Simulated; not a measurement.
# Li2S4, PBE: a self-consistent calculation at fixed positions

Program: an electronic-structure code (development build), plane waves with its own PAW datasets. The cell is a known structure type with other elements put in, then strained and with its atoms displaced. It was generated, and needn't be a real material.

## Input

Lengths are in Å, energies in eV and positions fractional. Keys for the starting density, mixing and convergence are left out.

```yaml
crystal:
  lattice:
    - [0.012827, 3.402584, 3.520316]
    - [3.543142, -0.006576, 3.539719]
    - [3.629389, 3.508234, -0.092822]
  atoms:
    - { symbol: Li, position: [0.02681, 0.006134, 0.997768] }
    - { symbol: Li, position: [0.256071, 0.272231, 0.225188] }
    - { symbol: S, position: [0.634724, 0.625833, 0.600998] }
    - { symbol: S, position: [0.063009, 0.630228, 0.646931] }
    - { symbol: S, position: [0.682494, 0.56539, 0.117032] }
    - { symbol: S, position: [0.663352, 0.110329, 0.629843] }
kpoints:
  mp_grid: { grid: [5, 5, 4], shift: [0.0, 0.5, 0.0] }
magnetization:
  spin_polarized: false
scf:
  occupations: { method: fermi_dirac }
  lower_state_search: "off"
hamiltonian:
  pseudopotentials: { kind: paw }
  xc: pbe
total_charge: -1
basis:
  ecutwfc: 420
```

## Result

- Free energy: -4006.8632 eV per cell, -667.8105 eV per atom (its zero depends on the PAW datasets)
- Energy extrapolated to zero smearing: -4006.8235 eV per cell
- Valence electrons: 31
- k-points at the start of the run: 51
- Spin: not polarised

Electrons near each atom are the smooth valence density's integral over a sphere (radii in Å: Li 1.40, S 1.32). The spheres may overlap, only waves up to 11 Å⁻¹ are summed, and the values aren't ionic charges.

| Atom | Electrons |
|---|---|
| Li 1 | 2.64 |
| Li 2 | 2.62 |
| S 3 | 5.59 |
| S 4 | 5.76 |
| S 5 | 5.60 |
| S 6 | 5.60 |

Long-wave Fourier components of the smooth valence density, as its integral over the cell times exp(-iG·r), in electrons:

| h k l | d, Å | Re | Im |
|---|---|---|---|
| 0 0 1 | 4.194 | -2.84 | 3.58 |
| 0 1 0 | 4.061 | -4.08 | 2.38 |
| 1 1 1 | 4.051 | -3.14 | -3.62 |
| 1 0 0 | 4.028 | -0.59 | 5.67 |
| 0 1 1 | 3.578 | -1.65 | -0.30 |
| 1 1 0 | 3.575 | -0.82 | -0.36 |
| 1 0 1 | 3.456 | -0.33 | -0.67 |
| 1 0 -1 | 2.554 | 3.41 | -1.49 |
| 0 1 -1 | 2.525 | 3.10 | -1.60 |
| 1 1 2 | 2.521 | 3.10 | -0.94 |
| 1 2 1 | 2.504 | 2.85 | 0.48 |
| 1 -1 0 | 2.452 | 2.80 | -1.29 |
| 2 1 1 | 2.447 | 2.93 | -2.86 |
| 0 1 2 | 2.186 | 2.46 | 3.44 |

This state isn't known to be the ground state.
